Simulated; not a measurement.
# CaPt5, PBE with spin-orbit coupling: a self-consistent calculation at fixed positions

Program: an electronic-structure code (development build), plane waves with its own PAW datasets. The cell is a known structure type with other elements put in, at an estimated volume. It was generated, and needn't be a real material.

## Input

Lengths are in Å, energies in eV and positions fractional. Keys for the starting density, mixing and convergence are left out.

```yaml
crystal:
  lattice:
    - [2.680694, 4.643096, 0.0]
    - [-2.680694, 4.643096, 0.0]
    - [0.0, 0.0, 4.356004]
  atoms:
    - { symbol: Ca, position: [0.0, 0.0, 0.0] }
    - { symbol: Pt, position: [0.3333, 0.3334, 0.0] }
    - { symbol: Pt, position: [0.6666, 0.6667, 0.0] }
    - { symbol: Pt, position: [0.5, 0.5, 0.5] }
    - { symbol: Pt, position: [0.5, 0.0, 0.5] }
    - { symbol: Pt, position: [0.0, 0.5, 0.5] }
kpoints:
  mp_grid: { grid: [4, 4, 4], shift: [0.0, 0.0, 0.0] }
magnetization:
  noncollinear: true
  spin_orbit: true
scf:
  occupations: { method: fermi_dirac }
hamiltonian:
  pseudopotentials: { kind: paw_fr }
  xc: pbe
basis:
  ecutwfc: 420
```

## Result

- Free energy: -64608.1337 eV per cell, -10768.0223 eV per atom (its zero depends on the PAW datasets)
- Energy extrapolated to zero smearing: -64608.0554 eV per cell
- Valence electrons: 100
- k-points at the start of the run: 21
- Spin: spinor wavefunctions, with every site's spin moment under 0.01 μB

Electrons near each atom are the smooth valence density's integral over a sphere (radii in Å: Ca 1.40, Pt 1.40). The spheres may overlap, only waves up to 11 Å⁻¹ are summed, and the values aren't ionic charges.

| Atom | Electrons |
|---|---|
| Ca 1 | 8.44 |
| Pt 2 | 17.10 |
| Pt 3 | 17.10 |
| Pt 4 | 17.14 |
| Pt 5 | 17.14 |
| Pt 6 | 17.14 |

Long-wave Fourier components of the smooth valence density, as its integral over the cell times exp(-iG·r), in electrons:

| h k l | d, Å | Re | Im |
|---|---|---|---|
| 0 1 0 | 4.643 | -21.3 | 0.00 |
| 1 0 0 | 4.643 | -21.3 | 0.00 |
| 1 1 0 | 4.643 | -21.3 | 0.00 |
| 0 0 1 | 4.356 | -6.64 | 0.00 |
| 0 1 1 | 3.177 | 5.81 | 0.00 |
| 0 1 -1 | 3.177 | 5.81 | 0.00 |
| 1 0 1 | 3.177 | 5.81 | 0.00 |
| 1 0 -1 | 3.177 | 5.81 | 0.00 |
| 1 1 1 | 3.177 | 5.81 | 0.00 |
| 1 1 -1 | 3.177 | 5.81 | 0.00 |
| 1 -1 0 | 2.681 | 14.5 | 0.01 |
| 1 2 0 | 2.681 | 14.5 | -0.01 |
| 2 1 0 | 2.681 | 14.5 | 0.01 |
| 0 2 0 | 2.321 | 20.3 | 0.01 |

This state isn't known to be the ground state.
